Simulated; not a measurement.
# Cu8, LDA: a self-consistent calculation at fixed positions

Program: an electronic-structure code (development build), plane waves with its own PAW datasets. The cell is a known structure type with other elements put in, at an estimated volume. It was generated, and needn't be a real material.

## Input

Lengths are in Å, energies in eV and positions fractional. Keys for the starting density, mixing and convergence are left out.

```yaml
crystal:
  lattice:
    - [3.856152, 0.0, 0.0]
    - [0.0, 3.990052, 0.0]
    - [0.0, 0.0, 5.440089]
  atoms:
    - { symbol: Cu, position: [0.25, 0.208, 0.036] }
    - { symbol: Cu, position: [0.25, 0.292, 0.536] }
    - { symbol: Cu, position: [0.75, 0.792, 0.964] }
    - { symbol: Cu, position: [0.75, 0.708, 0.464] }
    - { symbol: Cu, position: [0.25, 0.842, 0.319] }
    - { symbol: Cu, position: [0.25, 0.658, 0.819] }
    - { symbol: Cu, position: [0.75, 0.158, 0.681] }
    - { symbol: Cu, position: [0.75, 0.342, 0.181] }
kpoints:
  mp_grid: { grid: [5, 5, 4], shift: [0.5, 0.0, 0.5] }
magnetization:
  spin_polarized: false
scf:
  occupations: { method: fermi_dirac }
  lower_state_search: "off"
hamiltonian:
  pseudopotentials: { kind: paw }
  xc: lda
basis:
  ecutwfc: 420
```

## Result

- Free energy: -52440.9121 eV per cell, -6555.1140 eV per atom (its zero depends on the PAW datasets)
- Energy extrapolated to zero smearing: -52440.8677 eV per cell
- Valence electrons: 152
- k-points at the start of the run: 18
- Spin: not polarised

Electrons near each atom are the smooth valence density's integral over a sphere (radii in Å: Cu 1.40). The spheres may overlap, only waves up to 11 Å⁻¹ are summed, and the values aren't ionic charges.

| Atom | Electrons |
|---|---|
| Cu 1 | 19.53 |
| Cu 2 | 19.53 |
| Cu 3 | 19.53 |
| Cu 4 | 19.53 |
| Cu 5 | 19.40 |
| Cu 6 | 19.40 |
| Cu 7 | 19.40 |
| Cu 8 | 19.40 |

Long-wave Fourier components of the smooth valence density, as its integral over the cell times exp(-iG·r), in electrons:

| h k l | d, Å | Re | Im |
|---|---|---|---|
| 0 1 1 | 3.217 | 1.46 | 0.00 |
| 0 1 -1 | 3.217 | 1.46 | 0.00 |
| 1 1 0 | 2.773 | -7.20 | 0.00 |
| 1 -1 0 | 2.773 | 7.20 | 0.00 |
| 0 0 2 | 2.720 | 14.0 | 0.00 |
| 1 1 1 | 2.470 | -29.2 | 0.00 |
| 1 1 -1 | 2.470 | 29.2 | 0.00 |
| 1 -1 1 | 2.470 | -29.2 | 0.00 |
| 1 -1 -1 | 2.470 | 29.2 | 0.00 |
| 0 1 2 | 2.248 | -52.5 | 0.00 |
| 0 1 -2 | 2.248 | 52.5 | 0.00 |
| 1 0 2 | 2.223 | 16.0 | 0.00 |
| 1 0 -2 | 2.223 | -16.0 | 0.00 |
| 0 2 0 | 1.995 | -57.3 | 0.00 |

This state isn't known to be the ground state.
